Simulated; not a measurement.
# Cu4Cl4O2, PBE +U: a self-consistent calculation at fixed positions

Program: an electronic-structure code (development build), plane waves with its own PAW datasets. The cell matches entry 9004694 of the Crystallography Open Database, at 1.002 times its volume per atom.

## Input

Lengths are in Å, energies in eV and positions fractional. Keys for the starting density, mixing and convergence are left out.

```yaml
crystal:
  lattice:
    - [0.0, 4.80201482, 4.85360312]
    - [3.73732444, 0.0, 4.85360312]
    - [3.73732444, 4.80201482, 0.0]
  atoms:
    - { symbol: Cu, position: [0.5, 0.5, 0.5] }
    - { symbol: Cu, position: [0.5, 0.5, 0.0] }
    - { symbol: Cu, position: [0.0, 0.5, 0.5] }
    - { symbol: Cu, position: [0.5, 0.0, 0.5] }
    - { symbol: Cl, position: [0.32431, 0.32431, 0.92569] }
    - { symbol: Cl, position: [0.92569, 0.92569, 0.32431] }
    - { symbol: Cl, position: [0.67569, 0.67569, 0.07431] }
    - { symbol: Cl, position: [0.07431, 0.07431, 0.67569] }
    - { symbol: O, position: [0.625, 0.625, 0.625] }
    - { symbol: O, position: [0.375, 0.375, 0.375] }
kpoints:
  mp_grid: { grid: [4, 4, 4], shift: [0.5, 0.0, 0.5] }
magnetization:
  spin_polarized: true
scf:
  occupations: { method: cold, width: 0.055 }
hamiltonian:
  pseudopotentials: { kind: paw }
  xc: pbe
  hubbard:
    projectors: all-electron-ortho-atomic
    sites: [{ species: Cu, l: d, u_eff: 2.47 }]
basis:
  ecutwfc: 420
```

## Result

- Free energy: -31952.0910 eV per cell, -3195.2091 eV per atom (its zero depends on the PAW datasets)
- Energy extrapolated to zero smearing: -31952.0910 eV per cell
- Valence electrons: 116
- k-points at the start of the run: 32 (the crystal's symmetry wasn't imposed)
- Spin: collinear
- Total spin moment of the cell: about 0.0 μB

Electrons near each atom are the smooth valence density's integral over a sphere (radii in Å: Cu 1.40, Cl 1.28, O 0.95). The spheres may overlap, only waves up to 11 Å⁻¹ are summed, and the values aren't ionic charges. The spin moments are the program's own, from other spheres that don't overlap.

| Atom | Electrons | Spin moment, μB |
|---|---|---|
| Cu 1 | 18.77 | 0.50 |
| Cu 2 | 18.77 | 0.50 |
| Cu 3 | 18.77 | -0.50 |
| Cu 4 | 18.77 | -0.50 |
| Cl 5 | 6.23 | 0.15 |
| Cl 6 | 6.23 | -0.15 |
| Cl 7 | 6.23 | 0.15 |
| Cl 8 | 6.23 | -0.15 |
| O 9 | 5.66 | 0.00 |
| O 10 | 5.66 | 0.00 |

Long-wave Fourier components of the smooth valence density, as the integral over the cell of the density times exp(-iG·r), in electrons:

| h k l | d, Å | Re | Im |
|---|---|---|---|
| 0 0 1 | 5.041 | -36.7 | 0.00 |
| 0 1 0 | 5.041 | -36.7 | 0.00 |
| 1 0 0 | 5.041 | -36.7 | 0.00 |
| 1 1 1 | 5.041 | 36.7 | 0.00 |
| 0 1 -1 | 3.414 | -3.72 | 0.00 |
| 2 1 1 | 3.414 | 3.72 | 0.00 |
| 1 0 -1 | 2.961 | -2.26 | 0.00 |
| 1 2 1 | 2.961 | 2.26 | 0.00 |
| 1 1 2 | 2.949 | -22.4 | 0.00 |
| 1 -1 0 | 2.949 | 22.4 | 0.00 |
| 1 1 -1 | 2.837 | 14.8 | 0.00 |
| 1 2 0 | 2.837 | -14.8 | 0.00 |
| 2 1 0 | 2.837 | -14.8 | 0.00 |
| 2 2 1 | 2.837 | -14.8 | 0.00 |

This state isn't known to be the ground state.
